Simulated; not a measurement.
# SbNi, PBE: a self-consistent calculation at fixed positions

Program: an electronic-structure code (development build), plane waves with its own PAW datasets. The system is an isolated atom, molecule or cluster in a periodic box.

## Input

Lengths are in Å, energies in eV and positions fractional. Keys for the starting density, mixing and convergence are left out.

```yaml
crystal:
  lattice:
    - [6.517659, 0.0, 0.0]
    - [0.0, 10.890344, 0.0]
    - [0.0, 0.0, 8.856562]
  atoms:
    - { symbol: Sb, position: [0.308668, 0.476046, 0.50254] }
    - { symbol: Ni, position: [0.168531, 0.231582, 0.481108] }
kpoints:
  mp_grid: { grid: [1, 1, 1], shift: [0.0, 0.0, 0.0] }
magnetization:
  spin_polarized: false
scf:
  occupations: { method: fermi_dirac }
  lower_state_search: "off"
hamiltonian:
  pseudopotentials: { kind: paw }
  xc: pbe
basis:
  ecutwfc: 420
```

## Result

- Free energy: -12318.2937 eV per cell, -6159.1468 eV per atom (its zero depends on the PAW datasets)
- Energy extrapolated to zero smearing: -12318.1097 eV per cell
- Valence electrons: 33
- k-points at the start of the run: 1
- Spin: not polarised

Electrons near each atom are the smooth valence density's integral over a sphere (radii in Å: Sb 1.40, Ni 1.38). The spheres may overlap, only waves up to 11 Å⁻¹ are summed, and the values aren't ionic charges.

| Atom | Electrons |
|---|---|
| Sb 1 | 12.81 |
| Ni 2 | 16.90 |

Long-wave Fourier components of the smooth valence density, as its integral over the cell times exp(-iG·r), in electrons:

| h k l | d, Å | Re | Im |
|---|---|---|---|
| 0 1 0 | 10.890 | -12.2 | -19.6 |
| 0 0 1 | 8.857 | -31.0 | -1.82 |
| 0 1 1 | 6.871 | 9.28 | 18.2 |
| 0 1 -1 | 6.871 | 13.2 | 19.1 |
| 1 0 0 | 6.518 | 3.43 | -26.8 |
| 1 1 0 | 5.593 | -10.7 | 2.72 |
| 1 -1 0 | 5.593 | 21.3 | 17.2 |
| 0 2 0 | 5.445 | -4.25 | 0.16 |
| 1 0 1 | 5.249 | -4.89 | 24.4 |
| 1 0 -1 | 5.249 | -1.92 | 26.4 |
| 1 1 1 | 4.729 | 9.06 | -0.74 |
| 1 1 -1 | 4.729 | 11.6 | -3.88 |
| 1 -1 1 | 4.729 | -19.7 | -17.9 |
| 1 -1 -1 | 4.729 | -20.8 | -14.6 |

This state isn't known to be the ground state.
